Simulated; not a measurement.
# SnSe4Pb2, a composed functional: a self-consistent calculation at fixed positions

Program: an electronic-structure code (development build), plane waves with its own PAW datasets. The cell is a crystal's, with a point defect. It was generated, and needn't be a real material.

## Input

Lengths are in Å, energies in eV and positions fractional. Keys for the starting density, mixing and convergence are left out.

```yaml
crystal:
  lattice:
    - [0.003983, 6.165594, -0.003407]
    - [6.167293, 0.003983, -0.012425]
    - [3.097808, 3.088126, -6.066582]
  atoms:
    - { symbol: Sn, position: [0.465288, 0.48184, 0.00221] }
    - { symbol: Se, position: [0.348451, 0.377754, 0.736139] }
    - { symbol: Se, position: [0.621062, 0.08147, 0.265589] }
    - { symbol: Se, position: [0.834739, 0.861762, 0.682486] }
    - { symbol: Se, position: [0.088242, 0.603925, 0.249923] }
    - { symbol: Pb, position: [0.760159, 0.281794, 0.492772] }
    - { symbol: Pb, position: [0.23205, 0.781885, 0.502633] }
kpoints:
  mp_grid: { grid: [2, 2, 2], shift: [0, 0, 0] }
magnetization:
  spin_polarized: false
scf:
  occupations: { method: fermi_dirac }
hamiltonian:
  pseudopotentials: { kind: paw }
  xc: { exchange: pbe, correlation: pbe, exx: { coeff: 0.058 } }
total_charge: -2
basis:
  ecutwfc: 420
```

## Result

The hybrid ran on the mesh above. Its free energy and density were then corrected to a 4×4×3 mesh, by adding the change that a PBE run showed between the two meshes.

- Free energy: -51698.7721 eV per cell, -7385.5389 eV per atom (its zero depends on the PAW datasets)
- Valence electrons: 108
- k-points at the start of the run: 8
- Spin: not polarised

Electrons near each atom are the smooth valence density's integral over a sphere (radii in Å: Sn 1.40, Se 1.40, Pb 1.40). The spheres may overlap, only waves up to 11 Å⁻¹ are summed, and the values aren't ionic charges.

| Atom | Electrons |
|---|---|
| Sn 1 | 12.32 |
| Se 2 | 15.18 |
| Se 3 | 15.19 |
| Se 4 | 15.37 |
| Se 5 | 15.36 |
| Pb 6 | 12.42 |
| Pb 7 | 12.36 |

Long-wave Fourier components of the smooth valence density, as its integral over the cell times exp(-iG·r), in electrons:

| h k l | d, Å | Re | Im |
|---|---|---|---|
| 0 0 1 | 6.059 | -20.0 | -1.79 |
| 0 1 1 | 5.505 | -14.6 | -6.85 |
| 1 0 1 | 5.498 | -11.1 | -10.8 |
| 1 0 0 | 5.493 | -8.52 | 0.58 |
| 0 1 0 | 5.487 | -11.3 | 1.32 |
| 1 1 1 | 4.363 | -6.96 | 1.55 |
| 1 -1 0 | 4.357 | -9.02 | 3.24 |
| 1 1 2 | 3.547 | 46.6 | -39.1 |
| 1 -1 -1 | 3.541 | 23.6 | -42.9 |
| 1 1 0 | 3.534 | 12.1 | 46.1 |
| 1 -1 1 | 3.534 | 19.0 | 49.9 |
| 0 1 2 | 3.385 | 1.15 | -2.47 |
| 1 0 2 | 3.380 | -2.80 | -5.60 |
| 1 0 -1 | 3.377 | -13.8 | -3.36 |

This state isn't known to be the ground state.
